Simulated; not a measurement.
# SPd, HSE06: a self-consistent calculation at fixed positions

Program: an electronic-structure code (development build), plane waves with its own PAW datasets. The cell is a known structure type with other elements put in, at an estimated volume. It was generated, and needn't be a real material.

## Input

Lengths are in Å, energies in eV and positions fractional. Keys for the starting density, mixing and convergence are left out.

```yaml
crystal:
  lattice:
    - [0.0, 2.542734, 2.542734]
    - [2.542734, 0.0, 2.542734]
    - [2.542734, 2.542734, 0.0]
  atoms:
    - { symbol: S, position: [0.5, 0.5, 0.5] }
    - { symbol: Pd, position: [0.0, 0.0, 0.0], spin: 1.0 }
kpoints:
  mp_grid: { grid: [6, 6, 6], shift: [0, 0, 0] }
magnetization:
  spin_polarized: true
scf:
  occupations: { method: fermi_dirac, width: 0.1172 }
hamiltonian:
  pseudopotentials: { kind: paw }
  xc: hse06
basis:
  ecutwfc: 420
```

## Result

- Free energy: -7878.0991 eV per cell, -3939.0496 eV per atom (its zero depends on the PAW datasets)
- Energy extrapolated to zero smearing: -7878.0751 eV per cell
- Valence electrons: 24
- k-points at the start of the run: 16
- Spin: collinear, with every site's spin moment under 0.01 μB

Electrons near each atom are the smooth valence density's integral over a sphere (radii in Å: S 1.32, Pd 1.40). The spheres may overlap, only waves up to 11 Å⁻¹ are summed, and the values aren't ionic charges.

| Atom | Electrons |
|---|---|
| S 1 | 5.34 |
| Pd 2 | 17.28 |

Long-wave Fourier components of the smooth valence density, as its integral over the cell times exp(-iG·r), in electrons:

| h k l | d, Å | Re | Im |
|---|---|---|---|
| 0 0 1 | 2.936 | 8.98 | 0.00 |
| 0 1 0 | 2.936 | 8.98 | 0.00 |
| 1 0 0 | 2.936 | 8.98 | 0.00 |
| 1 1 1 | 2.936 | 8.98 | 0.00 |
| 0 1 1 | 2.543 | 11.8 | 0.00 |
| 1 0 1 | 2.543 | 11.8 | 0.00 |
| 1 1 0 | 2.543 | 11.8 | 0.00 |
| 0 1 -1 | 1.798 | 6.64 | 0.00 |
| 1 0 -1 | 1.798 | 6.64 | 0.00 |
| 1 1 2 | 1.798 | 6.64 | 0.00 |
| 1 -1 0 | 1.798 | 6.64 | 0.00 |
| 1 2 1 | 1.798 | 6.64 | 0.00 |
| 2 1 1 | 1.798 | 6.64 | 0.00 |
| 0 1 2 | 1.533 | 4.45 | 0.00 |

This state isn't known to be the ground state.
